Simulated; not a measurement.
# F5Rb2KCr, r2SCAN +U: a self-consistent calculation at fixed positions

Program: an electronic-structure code (development build), plane waves with its own PAW datasets. The cell is a crystal's, with a point defect. It was generated, and needn't be a real material.

## Input

Lengths are in Å, energies in eV and positions fractional. Keys for the starting density, mixing and convergence are left out.

```yaml
crystal:
  lattice:
    - [0.055069, 4.433373, 4.387529]
    - [4.362043, -0.011618, 4.454216]
    - [4.360514, 4.498531, -0.01009]
  atoms:
    - { symbol: F, position: [0.746216, 0.246577, 0.241316] }
    - { symbol: F, position: [0.215608, 0.784086, 0.213218] }
    - { symbol: F, position: [0.211779, 0.798419, 0.784594] }
    - { symbol: F, position: [0.78827, 0.214973, 0.805239] }
    - { symbol: F, position: [0.225424, 0.230989, 0.759916] }
    - { symbol: Rb, position: [0.255557, 0.274877, 0.24111] }
    - { symbol: Rb, position: [0.750766, 0.744579, 0.782689] }
    - { symbol: K, position: [0.536346, 0.475024, 0.469117] }
    - { symbol: Cr, position: [0.967702, 0.036764, 0.993253], spin: 3.0 }
kpoints:
  mp_grid: { grid: [4, 4, 4], shift: [0.0, 0.0, 0.0] }
magnetization:
  spin_polarized: true
scf:
  occupations: { method: fermi_dirac }
hamiltonian:
  pseudopotentials: { kind: paw }
  xc: r2scan
  hubbard:
    projectors: all-electron-ortho-atomic
    sites: [{ species: Cr, l: d, u_eff: 6.83 }]
basis:
  ecutwfc: 500
```

## Result

- Free energy: -15536.8424 eV per cell, -1726.3158 eV per atom (its zero depends on the PAW datasets)
- Energy extrapolated to zero smearing: -15536.8424 eV per cell
- Valence electrons: 76
- k-points at the start of the run: 36
- Spin: collinear
- Total spin moment of the cell: about 4.0 μB

Electrons near each atom are the smooth valence density's integral over a sphere (radii in Å: F 0.96, Rb 1.40, K 1.40, Cr 1.40). The spheres may overlap, only waves up to 11 Å⁻¹ are summed, and the values aren't ionic charges. The spin moments are the program's own, from other spheres that don't overlap.

| Atom | Electrons | Spin moment, μB |
|---|---|---|
| F 1 | 6.81 | 0.00 |
| F 2 | 6.73 | 0.00 |
| F 3 | 6.75 | -0.01 |
| F 4 | 6.91 | 0.03 |
| F 5 | 6.76 | 0.03 |
| Rb 6 | 7.44 | 0.00 |
| Rb 7 | 7.44 | 0.00 |
| K 8 | 8.14 | 0.00 |
| Cr 9 | 14.50 | 2.56 |

Eigenvalues of the Hubbard occupation matrices (spin up; spin down):

- Cr 9 3d: 0.18 0.90 0.98 0.99 0.99; 0.03 0.05 0.06 0.07 0.14

Long-wave Fourier components of the smooth valence density, as its integral over the cell times exp(-iG·r), in electrons:

| h k l | d, Å | Re | Im |
|---|---|---|---|
| 0 1 0 | 5.121 | 8.98 | -10.5 |
| 0 0 1 | 5.118 | 12.5 | 5.31 |
| 1 1 1 | 5.105 | 12.2 | -7.71 |
| 1 0 0 | 5.020 | 9.81 | -2.65 |
| 1 0 1 | 4.471 | 13.7 | 5.66 |
| 1 1 0 | 4.425 | 25.5 | -1.71 |
| 0 1 1 | 4.333 | 12.6 | 4.11 |
| 0 1 -1 | 3.173 | 19.1 | -4.93 |
| 1 1 2 | 3.131 | 8.68 | 4.04 |
| 2 1 1 | 3.118 | 19.3 | -0.78 |
| 1 2 1 | 3.116 | 18.4 | -2.56 |
| 1 -1 0 | 3.093 | 7.06 | -0.16 |
| 1 0 -1 | 3.076 | 17.6 | -3.07 |
| 1 0 2 | 2.705 | -3.83 | 8.18 |

This state isn't known to be the ground state.
